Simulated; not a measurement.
# Bi2Er2, r2SCAN: a self-consistent calculation at fixed positions

Program: an electronic-structure code (development build), plane waves with its own PAW datasets. The cell is a known structure type with other elements put in, at an estimated volume. It was generated, and needn't be a real material.

## Input

Lengths are in Å, energies in eV and positions fractional. Keys for the starting density, mixing and convergence are left out.

```yaml
crystal:
  lattice:
    - [0.0, 6.21683537, 6.21683537]
    - [3.10841768, 0.0, 3.10841768]
    - [3.10841768, 3.10841768, 0.0]
  atoms:
    - { symbol: Bi, position: [0.0, 0.0, 0.0] }
    - { symbol: Bi, position: [0.5, 0.0, 0.0] }
    - { symbol: Er, position: [0.25, 0.5, 0.5], spin: 3.0 }
    - { symbol: Er, position: [0.75, 0.5, 0.5], spin: -3.0 }
kpoints:
  mp_grid: { grid: [3, 5, 5], shift: [0.0, 0.0, 0.0] }
magnetization:
  spin_polarized: true
scf:
  occupations: { method: gaussian, width: 0.0205 }
hamiltonian:
  pseudopotentials: { kind: paw }
  xc: r2scan
basis:
  ecutwfc: 500
```

## Result

- Free energy: -49025.4668 eV per cell, -12256.3667 eV per atom (its zero depends on the PAW datasets)
- Energy extrapolated to zero smearing: -49025.4667 eV per cell
- Valence electrons: 74
- k-points at the start of the run: 24
- Spin: collinear
- Total spin moment of the cell: about 0.0 μB

Electrons near each atom are the smooth valence density's integral over a sphere (radii in Å: Bi 1.40, Er 1.40). The spheres may overlap, only waves up to 11 Å⁻¹ are summed, and the values aren't ionic charges. The spin moments are the program's own, from other spheres that don't overlap.

| Atom | Electrons | Spin moment, μB |
|---|---|---|
| Bi 1 | 13.16 | 0.00 |
| Bi 2 | 13.16 | 0.00 |
| Er 3 | 19.78 | 2.89 |
| Er 4 | 19.78 | -2.89 |

Long-wave Fourier components of the smooth valence density, as its integral over the cell times exp(-iG·r), in electrons:

| h k l | d, Å | Re | Im |
|---|---|---|---|
| 2 0 0 | 3.589 | -12.9 | 0.00 |
| 0 0 1 | 3.589 | -12.9 | 0.00 |
| 0 1 0 | 3.589 | -12.9 | 0.00 |
| 2 1 1 | 3.589 | -12.9 | 0.00 |
| 0 1 1 | 3.108 | 45.8 | 0.00 |
| 2 0 1 | 3.108 | 45.8 | 0.00 |
| 2 1 0 | 3.108 | 45.8 | 0.00 |
| 2 0 -1 | 2.198 | 32.6 | 0.00 |
| 2 -1 0 | 2.198 | 32.6 | 0.00 |
| 4 1 1 | 2.198 | 32.6 | 0.00 |
| 2 2 1 | 2.198 | 32.6 | 0.00 |
| 0 1 -1 | 2.198 | 32.6 | 0.00 |
| 2 1 2 | 2.198 | 32.6 | 0.00 |
| 2 -1 -1 | 1.874 | -11.4 | 0.00 |

This state isn't known to be the ground state. An open f shell has many self-consistent states, and a run often ends in a higher one.
